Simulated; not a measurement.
# Zr3O6, PBE: a self-consistent calculation at fixed positions

Program: an electronic-structure code (development build), plane waves with its own PAW datasets. The cell is a slab in vacuum. It was generated, and needn't be a real material.

## Input

Lengths are in Å, energies in eV and positions fractional. Keys for the starting density, mixing and convergence are left out.

```yaml
crystal:
  lattice:
    - [3.613767, 0.0, 0.0]
    - [1.818207, 3.117716, 0.0]
    - [0.0, 0.0, 16.612756]
  atoms:
    - { symbol: Zr, position: [0.287815, 0.261406, 0.156452] }
    - { symbol: Zr, position: [0.641871, 0.607714, 0.333679] }
    - { symbol: Zr, position: [0.974725, 0.971725, 0.512236] }
    - { symbol: O, position: [0.31471, 0.258339, 0.014379] }
    - { symbol: O, position: [0.613262, 0.621789, 0.205847] }
    - { symbol: O, position: [0.973385, 0.963848, 0.376949] }
    - { symbol: O, position: [0.941022, 0.976141, 0.110294] }
    - { symbol: O, position: [0.275088, 0.313739, 0.287493] }
    - { symbol: O, position: [0.632567, 0.65167, 0.469192] }
kpoints:
  mp_grid: { grid: [6, 6, 1], shift: [0.0, 0.0, 0.0] }
magnetization:
  spin_polarized: false
scf:
  occupations: { method: fermi_dirac }
  lower_state_search: "off"
hamiltonian:
  pseudopotentials: { kind: paw }
  xc: pbe
basis:
  ecutwfc: 420
```

## Result

- Free energy: -15961.2030 eV per cell, -1773.4670 eV per atom (its zero depends on the PAW datasets)
- Energy extrapolated to zero smearing: -15961.0479 eV per cell
- Valence electrons: 72
- k-points at the start of the run: 20
- Spin: not polarised

Electrons near each atom are the smooth valence density's integral over a sphere (radii in Å: Zr 1.40, O 0.95). The spheres may overlap, only waves up to 11 Å⁻¹ are summed, and the values aren't ionic charges.

| Atom | Electrons |
|---|---|
| Zr 1 | 10.09 |
| Zr 2 | 10.22 |
| Zr 3 | 9.91 |
| O 4 | 5.18 |
| O 5 | 5.79 |
| O 6 | 5.78 |
| O 7 | 5.61 |
| O 8 | 5.79 |
| O 9 | 5.73 |

Long-wave Fourier components of the smooth valence density, as its integral over the cell times exp(-iG·r), in electrons:

| h k l | d, Å | Re | Im |
|---|---|---|---|
| 0 0 1 | 16.613 | -10.2 | -39.9 |
| 0 0 2 | 8.306 | 3.33 | -1.26 |
| 0 0 3 | 5.538 | -7.60 | -5.06 |
| 0 0 4 | 4.153 | 1.90 | -2.86 |
| 0 0 5 | 3.323 | -7.21 | 10.6 |
| 1 1 0 | 3.131 | -0.36 | -2.84 |
| 1 0 0 | 3.122 | 0.42 | -0.11 |
| 0 1 0 | 3.118 | 1.71 | -1.27 |
| 1 1 1 | 3.077 | -14.5 | 10.5 |
| 1 1 -1 | 3.077 | -6.74 | 3.44 |
| 1 0 1 | 3.068 | -4.70 | -7.39 |
| 1 0 -1 | 3.068 | -3.70 | -14.9 |
| 0 1 1 | 3.064 | -2.87 | -8.23 |
| 0 1 -1 | 3.064 | -0.20 | -16.7 |

This state isn't known to be the ground state.
